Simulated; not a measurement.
# Ba2Bi2O6, PBE: a self-consistent calculation at fixed positions

Program: an electronic-structure code (development build), plane waves with its own PAW datasets. The cell matches entry 2100570 of the Crystallography Open Database, at 1.031 times its volume per atom.

## Input

Lengths are in Å, energies in eV and positions fractional. Keys for the starting density, mixing and convergence are left out.

```yaml
crystal:
  lattice:
    - [3.106439, 3.097206, 4.373121]
    - [3.106439, -3.097206, 4.373121]
    - [3.14136, 3.097206, -4.373121]
  atoms:
    - { symbol: Ba, position: [0.249, 0.5034, 0.2544] }
    - { symbol: Ba, position: [0.751, 0.4966, 0.7456] }
    - { symbol: Bi, position: [0.0, 0.0, 0.0] }
    - { symbol: Bi, position: [0.5, 0.0, 0.5] }
    - { symbol: O, position: [0.2611, 0.0664, 0.8053] }
    - { symbol: O, position: [0.7389, 0.9336, 0.1947] }
    - { symbol: O, position: [0.22253, 0.0043, 0.29777] }
    - { symbol: O, position: [0.29347, 0.4797, 0.70223] }
    - { symbol: O, position: [0.77747, 0.9957, 0.70223] }
    - { symbol: O, position: [0.70653, 0.5203, 0.29777] }
kpoints:
  mp_grid: { grid: [4, 4, 4], shift: [0.0, 0.0, 0.0] }
magnetization:
  spin_polarized: false
scf:
  occupations: { method: fermi_dirac }
  lower_state_search: "off"
hamiltonian:
  pseudopotentials: { kind: paw }
  xc: pbe
basis:
  ecutwfc: 420
```

## Result

- Free energy: -40100.0283 eV per cell, -4010.0028 eV per atom (its zero depends on the PAW datasets)
- Energy extrapolated to zero smearing: -40100.0192 eV per cell
- Valence electrons: 86
- k-points at the start of the run: 24
- Spin: not polarised

Electrons near each atom are the smooth valence density's integral over a sphere (radii in Å: Ba 1.40, Bi 1.40, O 0.95). The spheres may overlap, only waves up to 11 Å⁻¹ are summed, and the values aren't ionic charges.

| Atom | Electrons |
|---|---|
| Ba 1 | 7.35 |
| Ba 2 | 7.35 |
| Bi 3 | 12.70 |
| Bi 4 | 13.07 |
| O 5 | 5.63 |
| O 6 | 5.63 |
| O 7 | 5.63 |
| O 8 | 5.63 |
| O 9 | 5.63 |
| O 10 | 5.63 |

Long-wave Fourier components of the smooth valence density, as its integral over the cell times exp(-iG·r), in electrons:

| h k l | d, Å | Re | Im |
|---|---|---|---|
| 0 0 1 | 5.093 | -3.14 | 0.00 |
| 1 1 0 | 5.074 | -1.75 | 0.00 |
| 1 0 0 | 5.055 | -1.75 | 0.00 |
| 0 1 -1 | 5.055 | -1.75 | 0.00 |
| 1 0 1 | 4.399 | 19.5 | 0.00 |
| 0 1 0 | 4.399 | 19.5 | 0.00 |
| 1 1 -1 | 4.373 | 18.3 | 0.00 |
| 1 1 1 | 3.124 | 11.4 | 0.00 |
| 0 1 -2 | 3.106 | 15.0 | 0.00 |
| 1 0 -1 | 3.106 | 15.0 | 0.00 |
| 1 -1 1 | 3.097 | 14.1 | 0.00 |
| 1 2 -1 | 3.097 | 15.2 | 0.00 |
| 2 1 0 | 3.097 | 15.2 | 0.00 |
| 0 1 1 | 2.660 | 6.86 | 0.00 |

This state isn't known to be the ground state.
